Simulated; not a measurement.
# N8Be4Si4, a composed functional: a self-consistent calculation at fixed positions

Program: an electronic-structure code (development build), plane waves with its own PAW datasets. The cell is a slab in vacuum. It was generated, and needn't be a real material.

## Input

Lengths are in Å, energies in eV and positions fractional. Keys for the starting density, mixing and convergence are left out.

```yaml
crystal:
  lattice:
    - [5.99369, 0.0, 0.0]
    - [0.232793, -4.48733, 0.0]
    - [0.0, 0.0, 17.013517]
  atoms:
    - { symbol: "N", position: [0.147262, 0.633623, 0.096789] }
    - { symbol: "N", position: [0.894934, 0.144446, 0.048583] }
    - { symbol: "N", position: [0.644207, 0.152182, 0.186333] }
    - { symbol: "N", position: [0.421772, 0.589715, 0.241272] }
    - { symbol: Be, position: [0.640322, 0.008037, 0.090128] }
    - { symbol: Be, position: [0.361291, 0.478203, 0.035478] }
    - { symbol: Be, position: [0.177787, 0.475858, 0.18054] }
    - { symbol: Be, position: [0.942551, 0.02139, 0.233541] }
    - { symbol: "N", position: [0.642692, 0.650545, 0.094503] }
    - { symbol: "N", position: [0.387284, 0.092416, 0.042437] }
    - { symbol: "N", position: [0.172562, 0.103178, 0.187498] }
    - { symbol: "N", position: [0.911997, 0.588209, 0.23351] }
    - { symbol: Si, position: [0.124579, 0.992175, 0.091802] }
    - { symbol: Si, position: [0.890169, 0.48325, 0.047101] }
    - { symbol: Si, position: [0.646067, 0.49374, 0.185429] }
    - { symbol: Si, position: [0.417284, 0.028756, 0.234933] }
kpoints:
  mp_grid: { grid: [3, 4, 1], shift: [0.0, 0.0, 0.0] }
magnetization:
  spin_polarized: false
scf:
  occupations: { method: cold, width: 0.0132 }
  lower_state_search: "off"
hamiltonian:
  pseudopotentials: { kind: paw }
  xc: { exchange: r2scan, correlation: pbe }
basis:
  ecutwfc: 500
```

## Result

- Free energy: -6014.4900 eV per cell, -375.9056 eV per atom (its zero depends on the PAW datasets)
- Energy extrapolated to zero smearing: -6014.4901 eV per cell
- Valence electrons: 64
- k-points at the start of the run: 7
- Spin: not polarised

Electrons near each atom are the smooth valence density's integral over a sphere (radii in Å: N 1.02, Be 1.31, Si 1.40). The spheres may overlap, only waves up to 11 Å⁻¹ are summed, and the values aren't ionic charges.

| Atom | Electrons |
|---|---|
| N 1 | 5.38 |
| N 2 | 5.43 |
| N 3 | 5.47 |
| N 4 | 5.03 |
| Be 5 | 3.64 |
| Be 6 | 2.29 |
| Be 7 | 3.58 |
| Be 8 | 2.30 |
| N 9 | 5.27 |
| N 10 | 4.99 |
| N 11 | 5.46 |
| N 12 | 4.86 |
| Si 13 | 6.06 |
| Si 14 | 5.09 |
| Si 15 | 6.49 |
| Si 16 | 4.58 |

Long-wave Fourier components of the smooth valence density, as its integral over the cell times exp(-iG·r), in electrons:

| h k l | d, Å | Re | Im |
|---|---|---|---|
| 0 0 1 | 17.014 | 35.5 | -43.0 |
| 0 0 2 | 8.507 | -6.66 | -34.4 |
| 1 0 0 | 5.986 | -0.73 | -0.56 |
| 0 0 3 | 5.671 | -9.66 | -5.38 |
| 1 0 1 | 5.646 | 0.87 | 1.39 |
| 1 0 -1 | 5.646 | 1.51 | -1.73 |
| 1 0 2 | 4.895 | 3.02 | -0.67 |
| 1 0 -2 | 4.895 | 2.82 | 0.81 |
| 0 1 0 | 4.487 | -0.61 | -1.67 |
| 0 1 1 | 4.339 | 3.03 | -0.10 |
| 0 1 -1 | 4.339 | 2.02 | -5.30 |
| 0 0 4 | 4.253 | 6.90 | -3.05 |
| 1 0 3 | 4.117 | 1.10 | -3.24 |
| 1 0 -3 | 4.117 | 0.63 | 2.60 |

This state isn't known to be the ground state.
